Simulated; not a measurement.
# SnSe4Cu2Zn, BLYP: a self-consistent calculation at fixed positions

Program: an electronic-structure code (development build), plane waves with its own PAW datasets. The cell matches entry 1531983 of the Crystallography Open Database, at 0.998 times its volume per atom.

## Input

Lengths are in Å, energies in eV and positions fractional. Keys for the starting density, mixing and convergence are left out.

```yaml
crystal:
  lattice:
    - [0.0, 5.684612, 0.0]
    - [5.684612, 0.0, 0.0]
    - [2.842306, 2.842306, -5.665324]
  atoms:
    - { symbol: Sn, position: [0.5, 0.5, 0.0] }
    - { symbol: Se, position: [0.6301, 0.6301, 0.2572] }
    - { symbol: Se, position: [0.3699, 0.8873, 0.7428] }
    - { symbol: Se, position: [0.1127, 0.1127, 0.2572] }
    - { symbol: Se, position: [0.8873, 0.3699, 0.7428] }
    - { symbol: Cu, position: [0.75, 0.25, 0.5] }
    - { symbol: Cu, position: [0.25, 0.75, 0.5] }
    - { symbol: Zn, position: [0.0, 0.0, 0.0] }
kpoints:
  mp_grid: { grid: [4, 4, 3], shift: [0.0, 0.0, 0.5] }
magnetization:
  spin_polarized: false
scf:
  occupations: { method: fermi_dirac }
  lower_state_search: "off"
hamiltonian:
  pseudopotentials: { kind: paw }
  xc: blyp
basis:
  ecutwfc: 420
```

## Result

- Free energy: -44561.1999 eV per cell, -5570.1500 eV per atom (its zero depends on the PAW datasets)
- Energy extrapolated to zero smearing: -44561.1917 eV per cell
- Valence electrons: 128
- k-points at the start of the run: 17
- Spin: not polarised

Electrons near each atom are the smooth valence density's integral over a sphere (radii in Å: Sn 1.40, Se 1.40, Cu 1.40, Zn 1.40). The spheres may overlap, only waves up to 11 Å⁻¹ are summed, and the values aren't ionic charges.

| Atom | Electrons |
|---|---|
| Sn 1 | 12.29 |
| Se 2 | 15.16 |
| Se 3 | 15.16 |
| Se 4 | 15.16 |
| Se 5 | 15.16 |
| Cu 6 | 18.54 |
| Cu 7 | 18.54 |
| Zn 8 | 11.37 |

Long-wave Fourier components of the smooth valence density, as its integral over the cell times exp(-iG·r), in electrons:

| h k l | d, Å | Re | Im |
|---|---|---|---|
| 0 0 1 | 5.665 | -15.3 | 0.00 |
| 0 1 0 | 5.081 | 1.31 | 0.00 |
| 0 1 1 | 5.081 | 1.31 | 0.00 |
| 1 0 0 | 5.081 | 1.31 | 0.00 |
| 1 0 1 | 5.081 | 1.31 | 0.00 |
| 1 1 1 | 4.020 | -12.9 | 0.00 |
| 1 -1 0 | 4.020 | -12.9 | 0.00 |
| 1 1 0 | 3.278 | 47.8 | -45.9 |
| 1 1 2 | 3.278 | 47.8 | 45.9 |
| 1 -1 1 | 3.278 | 47.8 | -45.9 |
| 1 -1 -1 | 3.278 | 47.8 | 45.9 |
| 0 1 2 | 3.146 | -1.58 | 0.00 |
| 0 1 -1 | 3.146 | -1.58 | 0.00 |
| 1 0 2 | 3.146 | -1.58 | 0.00 |

This state isn't known to be the ground state.
